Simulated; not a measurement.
# S6PdTa2, r2SCAN: a self-consistent calculation at fixed positions

Program: an electronic-structure code (development build), plane waves with its own PAW datasets. The cell is disordered. It was generated, and needn't be a real material.

## Input

Lengths are in Å, energies in eV and positions fractional. Keys for the starting density, mixing and convergence are left out.

```yaml
crystal:
  lattice:
    - [5.216346, -0.48754, 1.274742]
    - [0.29031, 6.110039, -0.025122]
    - [0.375112, 0.731576, 5.738955]
  atoms:
    - { symbol: S, position: [0.371462, 0.164376, 0.632974] }
    - { symbol: S, position: [0.529778, 0.789026, 0.578686] }
    - { symbol: Pd, position: [0.412272, 0.937742, 0.167792] }
    - { symbol: S, position: [0.155932, 0.685293, 0.945579] }
    - { symbol: S, position: [0.89462, 0.013849, 0.853435] }
    - { symbol: Ta, position: [0.631362, 0.481935, 0.051507] }
    - { symbol: Ta, position: [0.966812, 0.519984, 0.46223] }
    - { symbol: S, position: [0.935162, 0.034652, 0.415676] }
    - { symbol: S, position: [0.143861, 0.277994, 0.028122] }
kpoints:
  mp_grid: { grid: [4, 3, 4], shift: [0.0, 0.0, 0.5] }
magnetization:
  spin_polarized: false
scf:
  occupations: { method: fermi_dirac }
  lower_state_search: "off"
hamiltonian:
  pseudopotentials: { kind: paw }
  xc: r2scan
basis:
  ecutwfc: 500
```

## Result

- Free energy: -32299.9904 eV per cell, -3588.8878 eV per atom (its zero depends on the PAW datasets)
- Energy extrapolated to zero smearing: -32299.8705 eV per cell
- Valence electrons: 80
- k-points at the start of the run: 24
- Spin: not polarised

Electrons near each atom are the smooth valence density's integral over a sphere (radii in Å: S 1.32, Pd 1.40, Ta 1.40). The spheres may overlap, only waves up to 11 Å⁻¹ are summed, and the values aren't ionic charges.

| Atom | Electrons |
|---|---|
| S 1 | 5.10 |
| S 2 | 5.14 |
| Pd 3 | 17.08 |
| S 4 | 5.22 |
| S 5 | 5.13 |
| Ta 6 | 10.59 |
| Ta 7 | 10.59 |
| S 8 | 5.17 |
| S 9 | 5.26 |

Long-wave Fourier components of the smooth valence density, as its integral over the cell times exp(-iG·r), in electrons:

| h k l | d, Å | Re | Im |
|---|---|---|---|
| 0 1 0 | 6.047 | 4.19 | 4.96 |
| 0 0 1 | 5.499 | 7.99 | -11.5 |
| 1 0 0 | 5.149 | -4.78 | -3.75 |
| 1 0 1 | 4.470 | -14.7 | 3.52 |
| 0 1 1 | 4.396 | 4.90 | -4.15 |
| 1 -1 0 | 4.096 | -11.5 | -5.05 |
| 0 1 -1 | 3.804 | -1.63 | 3.95 |
| 1 1 0 | 3.765 | -9.63 | -15.5 |
| 1 1 1 | 3.671 | -2.24 | -0.26 |
| 1 -1 1 | 3.522 | -1.07 | 7.56 |
| 1 0 -1 | 3.305 | -7.25 | -10.2 |
| 1 -1 -1 | 3.090 | 5.34 | -13.4 |
| 0 2 0 | 3.023 | 18.2 | 4.51 |
| 0 2 1 | 2.827 | 10.7 | -4.38 |

This state isn't known to be the ground state.
